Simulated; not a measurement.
# SnMnF6, PBE with spin-orbit coupling: a self-consistent calculation at fixed positions

Program: an electronic-structure code (development build), plane waves with its own PAW datasets. The cell is strained, with displaced atoms. It was generated, and needn't be a real material.

## Input

Lengths are in Å, energies in eV and positions fractional. Keys for the starting density, mixing and convergence are left out.

```yaml
crystal:
  lattice:
    - [2.796632, 4.690586, 0.061838]
    - [-2.790803, 4.687221, 0.067179]
    - [-0.006595, -3.061058, 4.625028]
  atoms:
    - { symbol: Sn, position: [0.950901, 0.026094, 0.969527] }
    - { symbol: Mn, position: [0.568887, 0.464313, 0.543166], spin: 4.5, spin_axis: [0.51208, 0.85887, 0.01132] }
    - { symbol: F, position: [0.456895, 0.843697, 0.328317] }
    - { symbol: F, position: [0.056064, 0.444824, 0.321071] }
    - { symbol: F, position: [0.819188, 0.989538, 0.226234] }
    - { symbol: F, position: [0.638206, 0.163134, 0.712783] }
    - { symbol: F, position: [0.942977, 0.614111, 0.758344] }
    - { symbol: F, position: [0.177515, 0.003913, 0.769138] }
kpoints:
  mp_grid: { grid: [4, 4, 4], shift: [0.5, 0.5, 0.5] }
magnetization:
  noncollinear: true
  spin_orbit: true
scf:
  occupations: { method: fermi_dirac }
hamiltonian:
  pseudopotentials: { kind: paw_fr }
  xc: pbe
basis:
  ecutwfc: 420
```

## Result

- Free energy: -14773.8875 eV per cell, -1846.7359 eV per atom (its zero depends on the PAW datasets)
- Energy extrapolated to zero smearing: -14773.8875 eV per cell
- Valence electrons: 71
- k-points at the start of the run: 64
- Spin: spinor wavefunctions
- Total spin moment of the cell: about (2.6, 4.3, 0.1) μB

Electrons near each atom are the smooth valence density's integral over a sphere (radii in Å: Sn 1.40, Mn 1.40, F 0.96). The spheres may overlap, only waves up to 11 Å⁻¹ are summed, and the values aren't ionic charges. The spin moments are the program's own, under a smooth weight round each atom that overlaps its neighbours', so an atom can show some of a neighbour's spin and they needn't add up to the total.

| Atom | Electrons | Spin moment (x, y, z), μB |
|---|---|---|
| Sn 1 | 13.00 | 0.01, 0.01, 0.00 |
| Mn 2 | 13.54 | 2.22, 3.72, 0.05 |
| F 3 | 6.60 | 0.02, 0.03, 0.00 |
| F 4 | 6.61 | 0.02, 0.03, 0.00 |
| F 5 | 6.67 | 0.02, 0.04, 0.00 |
| F 6 | 6.87 | 0.09, 0.15, 0.00 |
| F 7 | 6.71 | 0.06, 0.11, 0.00 |
| F 8 | 6.69 | 0.01, 0.01, 0.00 |

Long-wave Fourier components of the smooth valence density, as its integral over the cell times exp(-iG·r), in electrons:

| h k l | d, Å | Re | Im |
|---|---|---|---|
| 0 0 1 | 4.667 | -6.83 | 6.29 |
| 0 1 0 | 4.560 | 7.10 | -2.15 |
| 1 0 0 | 4.560 | 6.03 | 11.3 |
| 1 1 -1 | 4.409 | 3.47 | -3.33 |
| 1 1 0 | 3.946 | 13.6 | 1.15 |
| 1 0 -1 | 3.937 | 22.2 | -1.92 |
| 0 1 -1 | 3.928 | 16.4 | 1.41 |
| 0 1 1 | 2.849 | 22.8 | 0.34 |
| 1 0 1 | 2.845 | 17.0 | -0.19 |
| 1 -1 0 | 2.794 | 3.84 | -1.23 |
| 1 1 -2 | 2.768 | 11.4 | 4.60 |
| 2 1 -1 | 2.729 | 2.35 | 1.07 |
| 1 2 -1 | 2.726 | 1.29 | 1.37 |
| 1 1 1 | 2.434 | -0.50 | 10.7 |

This state isn't known to be the ground state.
